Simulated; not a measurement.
# SrScTe2, revPBE: a self-consistent calculation at fixed positions

Program: an electronic-structure code (development build), plane waves with its own PAW datasets. The cell is a known structure type with other elements put in, at an estimated volume, with no exact symmetry. It was generated, and needn't be a real material.

## Input

Lengths are in Å, energies in eV and positions fractional. Keys for the starting density, mixing and convergence are left out.

```yaml
crystal:
  lattice:
    - [4.40643019, 0.04720411, -0.06770231]
    - [-2.16233565, 3.76833697, 0.03448926]
    - [-2.31004784, 1.24168912, 7.82296719]
  atoms:
    - { symbol: Sr, position: [0.97585, 0.00394, 0.998395] }
    - { symbol: Sc, position: [0.481545, 0.513196, 0.516941] }
    - { symbol: Te, position: [0.225432, 0.676174, 0.705561] }
    - { symbol: Te, position: [0.704681, 0.187272, 0.286366] }
kpoints:
  mp_grid: { grid: [5, 5, 3], shift: [0.0, 0.0, 0.0] }
magnetization:
  spin_polarized: false
scf:
  occupations: { method: tetrahedron }
  lower_state_search: "off"
hamiltonian:
  pseudopotentials: { kind: paw }
  xc: revpbe
basis:
  ecutwfc: 420
```

## Result

- Free energy: -19665.2176 eV per cell, -4916.3044 eV per atom (its zero depends on the PAW datasets)
- Valence electrons: 53
- k-points at the start of the run: 38
- Spin: not polarised

Electrons near each atom are the smooth valence density's integral over a sphere (radii in Å: Sr 1.40, Sc 1.40, Te 1.40). The spheres may overlap, only waves up to 11 Å⁻¹ are summed, and the values aren't ionic charges.

| Atom | Electrons |
|---|---|
| Sr 1 | 8.02 |
| Sc 2 | 9.49 |
| Te 3 | 14.29 |
| Te 4 | 14.20 |

Long-wave Fourier components of the smooth valence density, as its integral over the cell times exp(-iG·r), in electrons:

| h k l | d, Å | Re | Im |
|---|---|---|---|
| 0 0 1 | 7.786 | -8.62 | 0.93 |
| 0 0 2 | 3.893 | -6.75 | -2.51 |
| 1 0 0 | 3.777 | -3.12 | -0.30 |
| 0 1 0 | 3.742 | -2.32 | 0.15 |
| 1 -1 -1 | 3.741 | 6.19 | -3.11 |
| 1 0 -1 | 3.681 | -7.88 | -1.63 |
| 0 1 1 | 3.607 | -6.09 | -10.7 |
| 1 -1 0 | 3.563 | -8.58 | 6.92 |
| 1 -1 -2 | 3.209 | 26.8 | -0.73 |
| 0 1 -1 | 3.179 | 29.3 | 7.52 |
| 1 0 1 | 3.173 | 30.2 | 5.54 |
| 1 0 -2 | 3.008 | 8.69 | 0.29 |
| 0 1 2 | 2.945 | 7.06 | 6.24 |
| 1 -1 1 | 2.898 | 0.94 | -0.31 |

This state isn't known to be the ground state.
